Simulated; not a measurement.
# Si2Ti2RhGa, PBE: a self-consistent calculation at fixed positions

Program: an electronic-structure code (development build), plane waves with its own PAW datasets. The cell is a crystal's, with a point defect. It was generated, and needn't be a real material.

## Input

Lengths are in Å, energies in eV and positions fractional. Keys for the starting density, mixing and convergence are left out.

```yaml
crystal:
  lattice:
    - [-3.046916, 0.005939, 3.039024]
    - [3.083293, -0.068807, 3.0754]
    - [-0.074746, 6.140389, -0.062868]
  atoms:
    - { symbol: Si, position: [0.015043, 0.983585, 0.500933] }
    - { symbol: Si, position: [0.483565, 0.493666, 0.011954] }
    - { symbol: Ti, position: [0.028075, 0.032582, 0.991205] }
    - { symbol: Ti, position: [0.526541, 0.510043, 0.498621] }
    - { symbol: Rh, position: [0.010815, 0.494539, 0.249361] }
    - { symbol: Ga, position: [0.516184, 0.008941, 0.756241] }
kpoints:
  mp_grid: { grid: [4, 4, 3], shift: [0.0, 0.5, 0.5] }
magnetization:
  spin_polarized: false
scf:
  occupations: { method: fermi_dirac }
  lower_state_search: "off"
hamiltonian:
  pseudopotentials: { kind: paw }
  xc: pbe
basis:
  ecutwfc: 420
```

## Result

- Free energy: -16458.1285 eV per cell, -2743.0214 eV per atom (its zero depends on the PAW datasets)
- Energy extrapolated to zero smearing: -16458.0370 eV per cell
- Valence electrons: 62
- k-points at the start of the run: 24
- Spin: not polarised

Electrons near each atom are the smooth valence density's integral over a sphere (radii in Å: Si 1.40, Ti 1.40, Rh 1.40, Ga 1.40). The spheres may overlap, only waves up to 11 Å⁻¹ are summed, and the values aren't ionic charges.

| Atom | Electrons |
|---|---|
| Si 1 | 3.15 |
| Si 2 | 3.21 |
| Ti 3 | 10.79 |
| Ti 4 | 10.74 |
| Rh 5 | 16.40 |
| Ga 6 | 12.34 |

Long-wave Fourier components of the smooth valence density, as its integral over the cell times exp(-iG·r), in electrons:

| h k l | d, Å | Re | Im |
|---|---|---|---|
| 0 0 1 | 6.138 | 0.50 | -3.16 |
| 0 1 0 | 4.353 | -3.02 | -2.23 |
| 1 0 0 | 4.303 | 2.83 | -0.35 |
| 0 1 -1 | 3.605 | 13.2 | -25.3 |
| 1 0 1 | 3.528 | 10.9 | -24.0 |
| 1 0 -1 | 3.519 | 14.3 | 18.4 |
| 0 1 1 | 3.499 | 13.5 | 20.0 |
| 0 0 2 | 3.069 | -3.21 | 1.42 |
| 1 -1 0 | 3.064 | -3.24 | 0.85 |
| 1 1 0 | 3.057 | -3.90 | -2.46 |
| 1 -1 1 | 2.768 | 0.30 | 2.58 |
| 1 1 -1 | 2.759 | 0.18 | -2.40 |
| 1 -1 -1 | 2.716 | -0.95 | -0.32 |
| 1 1 1 | 2.714 | -1.59 | 0.70 |

This state isn't known to be the ground state.
